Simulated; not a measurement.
# Cu4S8Sm4, r2SCAN: a self-consistent calculation at fixed positions

Program: an electronic-structure code (development build), plane waves with its own PAW datasets. The cell is a known structure type with other elements put in, then strained and with its atoms displaced. It was generated, and needn't be a real material.

## Input

Lengths are in Å, energies in eV and positions fractional. Keys for the starting density, mixing and convergence are left out.

```yaml
crystal:
  lattice:
    - [13.412081, -0.039499, -0.082167]
    - [-0.011689, 3.871811, 0.014994]
    - [-0.038422, 0.023692, 6.26319]
  atoms:
    - { symbol: Cu, position: [0.437151, 0.247084, 0.411167] }
    - { symbol: Cu, position: [0.053629, 0.729244, 0.917507] }
    - { symbol: Cu, position: [0.955015, 0.205597, 0.119568] }
    - { symbol: Cu, position: [0.553526, 0.757255, 0.626823] }
    - { symbol: S, position: [0.465158, 0.303758, 0.775283] }
    - { symbol: S, position: [0.031768, 0.809589, 0.271525] }
    - { symbol: S, position: [0.962591, 0.265762, 0.755771] }
    - { symbol: S, position: [0.534329, 0.757648, 0.242049] }
    - { symbol: Sm, position: [0.134864, 0.24969, 0.448895] }
    - { symbol: Sm, position: [0.359734, 0.703266, 0.980068] }
    - { symbol: Sm, position: [0.628786, 0.228028, 0.003662] }
    - { symbol: Sm, position: [0.860922, 0.783382, 0.452841] }
    - { symbol: S, position: [0.291591, 0.269258, 0.213813] }
    - { symbol: S, position: [0.213287, 0.764659, 0.68325] }
    - { symbol: S, position: [0.780157, 0.299343, 0.268587] }
    - { symbol: S, position: [0.721074, 0.756466, 0.742568] }
kpoints:
  mp_grid: { grid: [2, 5, 3], shift: [0.5, 0.5, 0.0] }
magnetization:
  spin_polarized: false
scf:
  occupations: { method: fermi_dirac }
  lower_state_search: standard
hamiltonian:
  pseudopotentials: { kind: paw }
  xc: r2scan
basis:
  ecutwfc: 500
```

## Result

- Free energy: -66804.6208 eV per cell, -4175.2888 eV per atom (its zero depends on the PAW datasets)
- Energy extrapolated to zero smearing: -66804.2130 eV per cell
- Valence electrons: 188
- k-points at the start of the run: 15
- Spin: not polarised

Electrons near each atom are the smooth valence density's integral over a sphere (radii in Å: Cu 1.40, S 1.32, Sm 1.40). The spheres may overlap, only waves up to 11 Å⁻¹ are summed, and the values aren't ionic charges.

| Atom | Electrons |
|---|---|
| Cu 1 | 18.48 |
| Cu 2 | 18.47 |
| Cu 3 | 18.88 |
| Cu 4 | 18.56 |
| S 5 | 5.63 |
| S 6 | 5.84 |
| S 7 | 5.40 |
| S 8 | 5.48 |
| Sm 9 | 13.88 |
| Sm 10 | 13.89 |
| Sm 11 | 13.77 |
| Sm 12 | 13.90 |
| S 13 | 5.63 |
| S 14 | 5.46 |
| S 15 | 5.60 |
| S 16 | 5.42 |

Long-wave Fourier components of the smooth valence density, as the integral over the cell of the density times exp(-iG·r), in electrons:

| h k l | d, Å | Re | Im |
|---|---|---|---|
| 1 0 0 | 13.411 | 0.22 | -2.10 |
| 2 0 0 | 6.706 | 47.9 | 0.36 |
| 0 0 1 | 6.263 | 0.86 | -6.99 |
| 1 0 -1 | 5.701 | 16.7 | 11.4 |
| 1 0 1 | 5.648 | 15.7 | -12.3 |
| 2 0 -1 | 4.605 | -17.9 | -4.53 |
| 2 0 1 | 4.549 | 27.8 | -3.26 |
| 3 0 0 | 4.470 | 4.22 | -2.29 |
| 0 1 0 | 3.872 | 2.81 | 0.03 |
| 1 -1 0 | 3.726 | 8.05 | 5.82 |
| 1 1 0 | 3.714 | 3.10 | 6.44 |
| 3 0 -1 | 3.660 | 61.6 | 3.15 |
| 3 0 1 | 3.618 | 57.0 | 2.05 |
| 2 -1 0 | 3.361 | -7.18 | 0.54 |

This state isn't known to be the ground state. Spin polarisation was switched off, and a magnetic state may lie much lower.
